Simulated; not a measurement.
# Sm2Se8Ge2K2, LDA +U: a self-consistent calculation at fixed positions

Program: an electronic-structure code (development build), plane waves with its own PAW datasets. The cell is strained, with displaced atoms. It was generated, and needn't be a real material.

## Input

Lengths are in Å, energies in eV and positions fractional. Keys for the starting density, mixing and convergence are left out.

```yaml
crystal:
  lattice:
    - [6.62363, -0.115885, -0.147557]
    - [-0.119638, 7.022751, -0.085012]
    - [-2.925309, -0.055514, 8.421623]
  atoms:
    - { symbol: Sm, position: [0.249718, 0.287568, 0.437974] }
    - { symbol: Sm, position: [0.729777, 0.811688, 0.572989] }
    - { symbol: Se, position: [0.469788, 0.01372, 0.701331] }
    - { symbol: Se, position: [0.493815, 0.564954, 0.290785] }
    - { symbol: Se, position: [0.495499, 0.538622, 0.735501] }
    - { symbol: Se, position: [0.486727, 0.019364, 0.272708] }
    - { symbol: Ge, position: [0.252374, 0.761974, 0.680997] }
    - { symbol: Ge, position: [0.730364, 0.272305, 0.331317] }
    - { symbol: Se, position: [0.932409, 0.280368, 0.15585] }
    - { symbol: Se, position: [0.071659, 0.788754, 0.865627] }
    - { symbol: Se, position: [0.058558, 0.695974, 0.39576] }
    - { symbol: Se, position: [0.916395, 0.209122, 0.570082] }
    - { symbol: K, position: [0.730964, 0.794729, 0.04598] }
    - { symbol: K, position: [0.248885, 0.298942, 0.961265] }
kpoints:
  mp_grid: { grid: [3, 3, 2], shift: [0.0, 0.5, 0.0] }
magnetization:
  spin_polarized: false
scf:
  occupations: { method: fermi_dirac }
hamiltonian:
  pseudopotentials: { kind: paw }
  xc: lda
  hubbard:
    projectors: all-electron-ortho-atomic
    sites: [{ species: Sm, l: f, u_eff: 2.03 }]
basis:
  ecutwfc: 420
```

## Result

- Free energy: -70588.2623 eV per cell, -5042.0187 eV per atom (its zero depends on the PAW datasets)
- Energy extrapolated to zero smearing: -70588.0396 eV per cell
- Valence electrons: 206
- k-points at the start of the run: 10
- Spin: not polarised

Electrons near each atom are the smooth valence density's integral over a sphere (radii in Å: Sm 1.40, Se 1.40, Ge 1.40, K 1.40). The spheres may overlap, only waves up to 11 Å⁻¹ are summed, and the values aren't ionic charges.

| Atom | Electrons |
|---|---|
| Sm 1 | 13.72 |
| Sm 2 | 13.70 |
| Se 3 | 15.25 |
| Se 4 | 14.96 |
| Se 5 | 15.19 |
| Se 6 | 15.10 |
| Ge 7 | 13.44 |
| Ge 8 | 13.42 |
| Se 9 | 15.07 |
| Se 10 | 15.04 |
| Se 11 | 14.95 |
| Se 12 | 15.29 |
| K 13 | 7.83 |
| K 14 | 7.83 |

Eigenvalues of the Hubbard occupation matrices (for one spin):

- Sm 1 4f: 0.01 0.01 0.02 0.04 0.78 0.90 0.96
- Sm 2 4f: 0.01 0.02 0.03 0.05 0.80 0.90 0.93

Long-wave Fourier components of the smooth valence density, as its integral over the cell times exp(-iG·r), in electrons:

| h k l | d, Å | Re | Im |
|---|---|---|---|
| 0 0 1 | 8.352 | -41.7 | -3.15 |
| 0 1 0 | 7.018 | 2.05 | 5.37 |
| 1 0 0 | 6.205 | -9.62 | -3.46 |
| 1 0 -1 | 6.106 | -13.0 | 0.55 |
| 0 1 -1 | 5.442 | 32.4 | -8.35 |
| 0 1 1 | 5.306 | -35.6 | 15.6 |
| 1 -1 0 | 4.746 | -12.1 | 13.4 |
| 1 -1 -1 | 4.657 | 1.26 | -17.4 |
| 1 1 -1 | 4.558 | 4.02 | -11.5 |
| 1 1 0 | 4.556 | 7.56 | 0.18 |
| 1 0 1 | 4.311 | 24.4 | -5.20 |
| 1 0 -2 | 4.213 | 26.5 | 1.38 |
| 0 0 2 | 4.176 | -29.3 | 3.16 |
| 1 -1 1 | 3.744 | 14.2 | 1.16 |

This state isn't known to be the ground state.
